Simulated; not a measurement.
# Rb2PtCl6, a composed functional: a self-consistent calculation at fixed positions

Program: an electronic-structure code (development build), plane waves with its own PAW datasets. The cell is a known structure type with other elements put in, then strained and with its atoms displaced. It was generated, and needn't be a real material.

## Input

Lengths are in Å, energies in eV and positions fractional. Keys for the starting density, mixing and convergence are left out.

```yaml
crystal:
  lattice:
    - [0.00948, 4.911941, 4.903584]
    - [4.893572, -0.005827, 4.918891]
    - [4.8818, 4.915475, 0.005945]
  atoms:
    - { symbol: Rb, position: [0.249363, 0.240825, 0.241908] }
    - { symbol: Rb, position: [0.744581, 0.740305, 0.751399] }
    - { symbol: Pt, position: [0.995891, 0.996318, 0.000186] }
    - { symbol: Cl, position: [0.747644, 0.233004, 0.254081] }
    - { symbol: Cl, position: [0.249584, 0.768632, 0.240148] }
    - { symbol: Cl, position: [0.251946, 0.732449, 0.758171] }
    - { symbol: Cl, position: [0.766853, 0.235404, 0.749965] }
    - { symbol: Cl, position: [0.231276, 0.237149, 0.768336] }
    - { symbol: Cl, position: [0.769945, 0.75989, 0.219107] }
kpoints:
  mp_grid: { grid: [3, 3, 3], shift: [0.5, 0.0, 0.0] }
magnetization:
  spin_polarized: false
scf:
  occupations: { method: fermi_dirac }
  lower_state_search: "off"
hamiltonian:
  pseudopotentials: { kind: paw }
  xc: { exchange: { slater: 0.41, rpbe: 0.59 }, correlation: lyp }
basis:
  ecutwfc: 420
```

## Result

- Free energy: -25170.3573 eV per cell, -2796.7064 eV per atom (its zero depends on the PAW datasets)
- Energy extrapolated to zero smearing: -25170.3568 eV per cell
- Valence electrons: 78
- k-points at the start of the run: 14
- Spin: not polarised

Electrons near each atom are the smooth valence density's integral over a sphere (radii in Å: Rb 1.40, Pt 1.40, Cl 1.28). The spheres may overlap, only waves up to 11 Å⁻¹ are summed, and the values aren't ionic charges.

| Atom | Electrons |
|---|---|
| Rb 1 | 7.44 |
| Rb 2 | 7.44 |
| Pt 3 | 17.02 |
| Cl 4 | 6.17 |
| Cl 5 | 6.17 |
| Cl 6 | 6.14 |
| Cl 7 | 6.19 |
| Cl 8 | 6.22 |
| Cl 9 | 6.26 |

Long-wave Fourier components of the smooth valence density, as its integral over the cell times exp(-iG·r), in electrons:

| h k l | d, Å | Re | Im |
|---|---|---|---|
| 0 1 0 | 5.674 | 17.3 | 0.36 |
| 1 1 1 | 5.665 | 15.6 | 0.75 |
| 0 0 1 | 5.655 | 18.0 | 0.08 |
| 1 0 0 | 5.650 | 16.9 | 0.31 |
| 1 0 1 | 4.917 | 12.4 | 0.05 |
| 1 1 0 | 4.908 | 12.5 | 0.14 |
| 0 1 1 | 4.883 | 12.4 | -0.76 |
| 0 1 -1 | 3.477 | 13.5 | 2.49 |
| 2 1 1 | 3.470 | 13.3 | 3.02 |
| 1 2 1 | 3.469 | 13.3 | 0.07 |
| 1 -1 0 | 3.465 | 13.5 | 0.76 |
| 1 1 2 | 3.464 | 13.1 | 2.17 |
| 1 0 -1 | 3.454 | 13.6 | -0.35 |
| 1 -1 1 | 2.966 | 9.95 | 0.05 |

This state isn't known to be the ground state.
